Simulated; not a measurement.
# Ba2Zn2F8, LDA: a self-consistent calculation at fixed positions

Program: an electronic-structure code (development build), plane waves with its own PAW datasets. The cell is a known structure type with other elements put in, at an estimated volume, with no exact symmetry. It was generated, and needn't be a real material.

## Input

Lengths are in Å, energies in eV and positions fractional. Keys for the starting density, mixing and convergence are left out.

```yaml
crystal:
  lattice:
    - [4.2439689, 0.00540925, 0.06328607]
    - [2.11260879, -7.37478689, -0.15598964]
    - [-0.08814459, -0.15077707, -6.00871463]
  atoms:
    - { symbol: Ba, position: [0.840646, 0.314079, 0.548666] }
    - { symbol: Ba, position: [0.167378, 0.73096, 0.058593] }
    - { symbol: Zn, position: [0.38842, 0.198273, 0.022196] }
    - { symbol: Zn, position: [0.570144, 0.817518, 0.479642] }
    - { symbol: F, position: [0.296183, 0.374317, 0.792057] }
    - { symbol: F, position: [0.70222, 0.591447, 0.301048] }
    - { symbol: F, position: [0.350442, 0.323896, 0.266882] }
    - { symbol: F, position: [0.687734, 0.66577, 0.754501] }
    - { symbol: F, position: [0.431162, 0.056289, 0.660393] }
    - { symbol: F, position: [0.506082, 0.925303, 0.200524] }
    - { symbol: F, position: [0.889782, 0.168994, 0.961717] }
    - { symbol: F, position: [0.114171, 0.828878, 0.53045] }
kpoints:
  mp_grid: { grid: [5, 3, 3], shift: [0.5, 0.0, 0.5] }
magnetization:
  spin_polarized: false
scf:
  occupations: { method: cold, width: 0.0369 }
  lower_state_search: "off"
hamiltonian:
  pseudopotentials: { kind: paw }
  xc: lda
basis:
  ecutwfc: 420
```

## Result

- Free energy: -24415.3197 eV per cell, -2034.6100 eV per atom (its zero depends on the PAW datasets)
- Energy extrapolated to zero smearing: -24415.3197 eV per cell
- Valence electrons: 100
- k-points at the start of the run: 23
- Spin: not polarised

Electrons near each atom are the smooth valence density's integral over a sphere (radii in Å: Ba 1.40, Zn 1.40, F 0.96). The spheres may overlap, only waves up to 11 Å⁻¹ are summed, and the values aren't ionic charges.

| Atom | Electrons |
|---|---|
| Ba 1 | 7.37 |
| Ba 2 | 7.30 |
| Zn 3 | 11.90 |
| Zn 4 | 12.00 |
| F 5 | 6.72 |
| F 6 | 6.71 |
| F 7 | 6.73 |
| F 8 | 6.67 |
| F 9 | 6.65 |
| F 10 | 6.73 |
| F 11 | 6.66 |
| F 12 | 6.66 |

Long-wave Fourier components of the smooth valence density, as its integral over the cell times exp(-iG·r), in electrons:

| h k l | d, Å | Re | Im |
|---|---|---|---|
| 0 1 0 | 7.370 | 5.98 | -0.43 |
| 0 0 1 | 6.001 | -2.79 | -0.76 |
| 0 1 1 | 4.773 | 5.08 | -17.9 |
| 0 1 -1 | 4.543 | -5.06 | -18.0 |
| 1 0 0 | 4.079 | -22.4 | -3.94 |
| 1 1 0 | 4.075 | -19.6 | -5.64 |
| 0 2 0 | 3.685 | -23.7 | 4.55 |
| 1 0 -1 | 3.442 | 2.55 | -16.3 |
| 1 1 -1 | 3.394 | 1.87 | 12.0 |
| 1 1 1 | 3.349 | 0.93 | 15.4 |
| 1 0 1 | 3.309 | 2.62 | -3.68 |
| 1 -1 0 | 3.213 | 5.28 | -4.23 |
| 0 2 1 | 3.213 | 2.13 | -18.9 |
| 1 2 0 | 3.209 | 11.5 | 0.85 |

This state isn't known to be the ground state.
